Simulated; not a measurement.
# Co2Sb2S2, HSE06: a self-consistent calculation at fixed positions

Program: an electronic-structure code (development build), plane waves with its own PAW datasets. The cell is strained, with displaced atoms. It was generated, and needn't be a real material.

## Input

Lengths are in Å, energies in eV and positions fractional. Keys for the starting density, mixing and convergence are left out.

```yaml
crystal:
  lattice:
    - [4.833872, 0.017144, 0.031585]
    - [0.020588, 5.742545, -0.035056]
    - [0.023385, -0.021613, 3.591636]
  atoms:
    - { symbol: Co, position: [0.276552, 0.991384, 0.009565], spin: 3.0 }
    - { symbol: Co, position: [0.710769, 0.481887, 0.492182], spin: 3.0 }
    - { symbol: Sb, position: [0.040439, 0.360742, 0.971612] }
    - { symbol: Sb, position: [0.949732, 0.889871, 0.528907] }
    - { symbol: S, position: [0.457278, 0.640046, 0.021331] }
    - { symbol: S, position: [0.542085, 0.159966, 0.476628] }
kpoints:
  mp_grid: { grid: [4, 3, 5], shift: [0, 0, 0] }
magnetization:
  spin_polarized: true
scf:
  occupations: { method: fermi_dirac, width: 0.0446 }
hamiltonian:
  pseudopotentials: { kind: paw }
  xc: hse06
basis:
  ecutwfc: 420
```

## Result

- Free energy: -25032.1425 eV per cell, -4172.0237 eV per atom (its zero depends on the PAW datasets)
- Energy extrapolated to zero smearing: -25032.1423 eV per cell
- Valence electrons: 76
- k-points at the start of the run: 31
- Spin: collinear, with every site's spin moment under 0.01 μB

Electrons near each atom are the smooth valence density's integral over a sphere (radii in Å: Co 1.39, Sb 1.40, S 1.32). The spheres may overlap, only waves up to 11 Å⁻¹ are summed, and the values aren't ionic charges.

| Atom | Electrons |
|---|---|
| Co 1 | 17.27 |
| Co 2 | 17.39 |
| Sb 3 | 13.25 |
| Sb 4 | 13.24 |
| S 5 | 5.49 |
| S 6 | 5.65 |

Long-wave Fourier components of the smooth valence density, as its integral over the cell times exp(-iG·r), in electrons:

| h k l | d, Å | Re | Im |
|---|---|---|---|
| 0 1 0 | 5.742 | 1.21 | -2.90 |
| 1 0 0 | 4.833 | 8.22 | 0.43 |
| 1 1 0 | 3.711 | 2.29 | -22.9 |
| 1 -1 0 | 3.685 | 2.82 | -21.0 |
| 0 0 1 | 3.591 | 0.01 | 1.15 |
| 0 1 -1 | 3.062 | 9.77 | -6.12 |
| 0 1 1 | 3.028 | 9.99 | -5.91 |
| 1 0 1 | 2.901 | 0.90 | -26.5 |
| 0 2 0 | 2.871 | 23.0 | 16.4 |
| 1 0 -1 | 2.865 | 1.36 | -34.0 |
| 1 -1 1 | 2.595 | -14.1 | 13.8 |
| 1 1 1 | 2.583 | -14.9 | -15.0 |
| 1 1 -1 | 2.578 | -11.9 | -13.7 |
| 1 -1 -1 | 2.549 | -10.1 | 11.7 |

This state isn't known to be the ground state. A hybrid can settle in a wrong state on a partly filled d or f shell, so these values are doubtful.
